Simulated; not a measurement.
# Cu2N2, HSE06: a self-consistent calculation at fixed positions

Program: an electronic-structure code (development build), plane waves with its own PAW datasets. The cell is a known structure type with other elements put in, at an estimated volume. It was generated, and needn't be a real material.

## Input

Lengths are in Å, energies in eV and positions fractional. Keys for the starting density, mixing and convergence are left out.

```yaml
crystal:
  lattice:
    - [2.34203697, 1.71638607, 0.0]
    - [2.34203697, -1.71638607, 0.0]
    - [0.84691862, 0.0, -5.07188633]
  atoms:
    - { symbol: Cu, position: [0.5, 0.0, 0.0], spin: 1.0 }
    - { symbol: Cu, position: [0.0, 0.5, 0.5], spin: 1.0 }
    - { symbol: "N", position: [0.916, 0.084, 0.25] }
    - { symbol: "N", position: [0.084, 0.916, 0.75] }
kpoints:
  mp_grid: { grid: [4, 4, 2], shift: [0, 0, 0] }
magnetization:
  spin_polarized: true
scf:
  occupations: { method: cold, width: 0.0101 }
hamiltonian:
  pseudopotentials: { kind: paw }
  xc: hse06
basis:
  ecutwfc: 420
```

## Result

The hybrid ran on the mesh above. Its free energy and density were then corrected to a 6×6×4 mesh, by adding the change that a PBE run showed between the two meshes.

- Free energy: -14011.4886 eV per cell, -3502.8721 eV per atom (its zero depends on the PAW datasets)
- Valence electrons: 48
- k-points at the start of the run: 14
- Spin: collinear, with every site's spin moment under 0.01 μB

Electrons near each atom are the smooth valence density's integral over a sphere (radii in Å: Cu 1.40, N 1.02). The spheres may overlap, only waves up to 11 Å⁻¹ are summed, and the values aren't ionic charges.

| Atom | Electrons |
|---|---|
| Cu 1 | 19.18 |
| Cu 2 | 19.18 |
| N 3 | 4.77 |
| N 4 | 4.77 |

Long-wave Fourier components of the smooth valence density, as its integral over the cell times exp(-iG·r), in electrons:

| h k l | d, Å | Re | Im |
|---|---|---|---|
| 0 1 0 | 2.755 | 5.36 | 0.00 |
| 1 0 0 | 2.755 | 5.36 | 0.00 |
| 0 0 2 | 2.536 | 20.8 | 0.00 |
| 0 1 1 | 2.528 | 23.7 | 0.00 |
| 1 0 1 | 2.528 | -23.7 | 0.00 |
| 0 1 -1 | 2.327 | 27.8 | 0.00 |
| 1 0 -1 | 2.327 | -27.8 | 0.00 |
| 1 1 0 | 2.310 | -20.1 | 0.00 |
| 0 1 2 | 1.965 | -3.38 | 0.00 |
| 1 0 2 | 1.965 | -3.38 | 0.00 |
| 1 1 2 | 1.868 | -25.0 | 0.00 |
| 0 1 -2 | 1.781 | -2.75 | 0.00 |
| 1 0 -2 | 1.781 | -2.75 | 0.00 |
| 1 -1 0 | 1.716 | -18.4 | 0.00 |

This state isn't known to be the ground state.
